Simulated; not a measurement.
# Ca4Cl4F4, PBE: a self-consistent calculation at fixed positions

Program: an electronic-structure code (development build), plane waves with its own PAW datasets. The cell is a slab in vacuum. It was generated, and needn't be a real material.

## Input

Lengths are in Å, energies in eV and positions fractional. Keys for the starting density, mixing and convergence are left out.

```yaml
crystal:
  lattice:
    - [3.901553, 0.0, 0.0]
    - [-0.162837, 3.843517, 0.0]
    - [0.0, 0.0, 29.40971031]
  atoms:
    - { symbol: Ca, position: [0.260267, 0.239005, 0.28902019] }
    - { symbol: Ca, position: [0.230478, 0.218277, 0.52310249] }
    - { symbol: Ca, position: [0.75948, 0.710934, 0.42887315] }
    - { symbol: Ca, position: [0.712144, 0.655987, 0.66293926] }
    - { symbol: Cl, position: [0.241131, 0.22578, 0.3933828] }
    - { symbol: Cl, position: [0.230911, 0.191595, 0.62662222] }
    - { symbol: Cl, position: [0.753596, 0.743599, 0.3266716] }
    - { symbol: Cl, position: [0.735549, 0.682548, 0.55875964] }
    - { symbol: F, position: [0.760106, 0.203737, 0.4746069] }
    - { symbol: F, position: [0.735827, 0.159115, 0.71097981] }
    - { symbol: F, position: [0.244565, 0.689875, 0.47700763] }
    - { symbol: F, position: [0.235928, 0.665946, 0.7106859] }
kpoints:
  mp_grid: { grid: [5, 5, 1], shift: [0.0, 0.0, 0.0] }
magnetization:
  spin_polarized: false
scf:
  occupations: { method: fermi_dirac }
  lower_state_search: "off"
hamiltonian:
  pseudopotentials: { kind: paw }
  xc: pbe
efield:
  axis: 3
  dipole_correction: true
basis:
  ecutwfc: 420
```

## Result

- Free energy: -14837.9985 eV per cell, -1236.4999 eV per atom (its zero depends on the PAW datasets)
- Energy extrapolated to zero smearing: -14837.8973 eV per cell
- Valence electrons: 96
- k-points at the start of the run: 13
- Spin: not polarised

Electrons near each atom are the smooth valence density's integral over a sphere (radii in Å: Ca 1.40, Cl 1.28, F 0.96). The spheres may overlap, only waves up to 11 Å⁻¹ are summed, and the values aren't ionic charges.

| Atom | Electrons |
|---|---|
| Ca 1 | 8.30 |
| Ca 2 | 8.43 |
| Ca 3 | 8.43 |
| Ca 4 | 8.41 |
| Cl 5 | 6.27 |
| Cl 6 | 6.25 |
| Cl 7 | 6.24 |
| Cl 8 | 6.27 |
| F 9 | 6.73 |
| F 10 | 6.51 |
| F 11 | 6.73 |
| F 12 | 6.51 |

Long-wave Fourier components of the smooth valence density, as the integral over the cell of the density times exp(-iG·r), in electrons:

| h k l | d, Å | Re | Im |
|---|---|---|---|
| 0 0 1 | 29.410 | -63.5 | 4.52 |
| 0 0 2 | 14.705 | 5.93 | -0.86 |
| 0 0 3 | 9.803 | 12.8 | -8.66 |
| 0 0 4 | 7.352 | 10.4 | 13.5 |
| 0 0 5 | 5.882 | -26.5 | -8.94 |
| 0 0 6 | 4.902 | 10.4 | 1.80 |
| 0 0 7 | 4.201 | 11.3 | 0.62 |
| 1 0 0 | 3.898 | 0.32 | -0.08 |
| 1 0 1 | 3.864 | -6.20 | -1.86 |
| 1 0 -1 | 3.864 | 4.01 | 0.34 |
| 0 1 0 | 3.844 | -3.59 | -1.22 |
| 0 1 1 | 3.811 | -2.10 | -2.17 |
| 0 1 -1 | 3.811 | 7.30 | 2.26 |
| 1 0 2 | 3.768 | 3.18 | 1.91 |

This state isn't known to be the ground state.
